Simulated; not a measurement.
# TlHgN2O6, r2SCAN: a self-consistent calculation at fixed positions

Program: an electronic-structure code (development build), plane waves with its own PAW datasets. The cell is a crystal's, with a point defect. It was generated, and needn't be a real material.

## Input

Lengths are in Å, energies in eV and positions fractional. Keys for the starting density, mixing and convergence are left out.

```yaml
crystal:
  lattice:
    - [5.575131, 0.007048, 0.010869]
    - [0.007048, 5.588064, 0.002353]
    - [0.010869, 0.002353, 5.575165]
  atoms:
    - { symbol: Tl, position: [0.992464, 0.007997, 0.997376] }
    - { symbol: Hg, position: [0.484893, 0.496283, 0.498737] }
    - { symbol: "N", position: [0.989824, 0.498945, 0.503998] }
    - { symbol: "N", position: [0.501691, 0.516667, 0.011647] }
    - { symbol: O, position: [0.987577, 0.221922, 0.503283] }
    - { symbol: O, position: [0.988447, 0.75873, 0.517764] }
    - { symbol: O, position: [0.517072, 0.990004, 0.229947] }
    - { symbol: O, position: [0.499471, 0.000221, 0.754456] }
    - { symbol: O, position: [0.249495, 0.488233, 0.982191] }
    - { symbol: O, position: [0.764076, 0.499, 0.99452] }
kpoints:
  mp_grid: { grid: [3, 3, 3], shift: [0.5, 0.0, 0.0] }
magnetization:
  spin_polarized: false
scf:
  occupations: { method: fermi_dirac }
  lower_state_search: "off"
hamiltonian:
  pseudopotentials: { kind: paw }
  xc: r2scan
total_charge: 1
basis:
  ecutwfc: 500
```

## Result

- Free energy: -29440.8689 eV per cell, -2944.0869 eV per atom (its zero depends on the PAW datasets)
- Energy extrapolated to zero smearing: -29440.6734 eV per cell
- Valence electrons: 78
- k-points at the start of the run: 14
- Spin: not polarised

Electrons near each atom are the smooth valence density's integral over a sphere (radii in Å: Tl 1.40, Hg 1.40, N 1.02, O 0.95). The spheres may overlap, only waves up to 11 Å⁻¹ are summed, and the values aren't ionic charges.

| Atom | Electrons |
|---|---|
| Tl 1 | 10.94 |
| Hg 2 | 18.16 |
| N 3 | 4.64 |
| N 4 | 4.76 |
| O 5 | 5.29 |
| O 6 | 5.39 |
| O 7 | 5.13 |
| O 8 | 5.13 |
| O 9 | 5.45 |
| O 10 | 5.40 |

Long-wave Fourier components of the smooth valence density, as its integral over the cell times exp(-iG·r), in electrons:

| h k l | d, Å | Re | Im |
|---|---|---|---|
| 0 1 0 | 5.588 | -13.5 | -0.54 |
| 0 0 1 | 5.575 | -5.85 | 1.35 |
| 1 0 0 | 5.575 | -6.39 | 0.57 |
| 1 1 0 | 3.952 | 13.8 | 1.35 |
| 1 0 1 | 3.950 | 7.00 | 2.24 |
| 0 1 1 | 3.948 | 13.5 | -0.15 |
| 0 1 -1 | 3.945 | 13.5 | 0.10 |
| 1 -1 0 | 3.942 | 14.5 | 2.93 |
| 1 0 -1 | 3.934 | 5.25 | -0.28 |
| 1 1 1 | 3.229 | -2.29 | -2.27 |
| 1 -1 1 | 3.222 | -0.28 | -0.07 |
| 1 1 -1 | 3.219 | -1.16 | -1.43 |
| 1 -1 -1 | 3.215 | -2.04 | 0.64 |
| 0 2 0 | 2.794 | 31.8 | -0.51 |

This state isn't known to be the ground state.
